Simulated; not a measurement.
# ISr2N, HSE06 with spin-orbit coupling: a self-consistent calculation at fixed positions

Program: an electronic-structure code (development build), plane waves with its own PAW datasets. The cell matches entry 1528373 of the Crystallography Open Database, at 1.019 times its volume per atom.

## Input

Lengths are in Å, energies in eV and positions fractional. Keys for the starting density, mixing and convergence are left out.

```yaml
crystal:
  lattice:
    - [2.017995, 3.495269, 0.0]
    - [-2.017995, 3.495269, 0.0]
    - [-2.017995, 1.165086, 7.753957]
  atoms:
    - { symbol: I, position: [0.0, 0.0, 0.0] }
    - { symbol: Sr, position: [0.2764, 0.4472, 0.8292] }
    - { symbol: Sr, position: [0.7236, 0.5528, 0.1708] }
    - { symbol: "N", position: [0.5, 0.0, 0.5] }
kpoints:
  mp_grid: { grid: [3, 3, 1], shift: [0, 0, 0] }
magnetization:
  noncollinear: true
  spin_orbit: true
scf:
  occupations: { method: gaussian, width: 0.2877 }
hamiltonian:
  pseudopotentials: { kind: paw_fr }
  xc: hse06
basis:
  ecutwfc: 420
```

## Result

The hybrid ran on the mesh above. Its free energy and density were then corrected to a 5×5×3 mesh, by adding the change that a PBE run showed between the two meshes.

- Free energy: -14983.7348 eV per cell, -3745.9337 eV per atom (its zero depends on the PAW datasets)
- Valence electrons: 42
- k-points at the start of the run: 4
- Spin: spinor wavefunctions, with every site's spin moment under 0.01 μB

Electrons near each atom are the smooth valence density's integral over a sphere (radii in Å: I 1.40, Sr 1.40, N 1.02). The spheres may overlap, only waves up to 11 Å⁻¹ are summed, and the values aren't ionic charges.

| Atom | Electrons |
|---|---|
| I 1 | 15.72 |
| Sr 2 | 8.40 |
| Sr 3 | 8.40 |
| N 4 | 4.23 |

Long-wave Fourier components of the smooth valence density, as its integral over the cell times exp(-iG·r), in electrons:

| h k l | d, Å | Re | Im |
|---|---|---|---|
| 0 0 1 | 7.754 | 18.8 | 0.00 |
| 0 0 2 | 3.877 | 9.94 | 0.00 |
| 1 0 0 | 3.457 | 5.65 | 0.00 |
| 0 1 1 | 3.457 | 5.67 | 0.00 |
| 1 1 0 | 3.457 | 5.65 | 0.00 |
| 0 1 0 | 3.347 | 4.82 | 0.00 |
| 1 0 -1 | 3.347 | 4.84 | 0.00 |
| 1 1 1 | 3.347 | 4.84 | 0.00 |
| 0 1 2 | 2.996 | 20.7 | 0.00 |
| 1 0 1 | 2.996 | 20.6 | 0.00 |
| 1 1 -1 | 2.996 | 20.6 | 0.00 |
| 1 1 2 | 2.795 | 0.21 | 0.00 |
| 0 1 -1 | 2.795 | 0.20 | 0.00 |
| 1 0 -2 | 2.795 | 0.21 | 0.00 |

A later search on this cell and these settings reached a state 287 meV per atom lower, so the state above isn't the ground state.
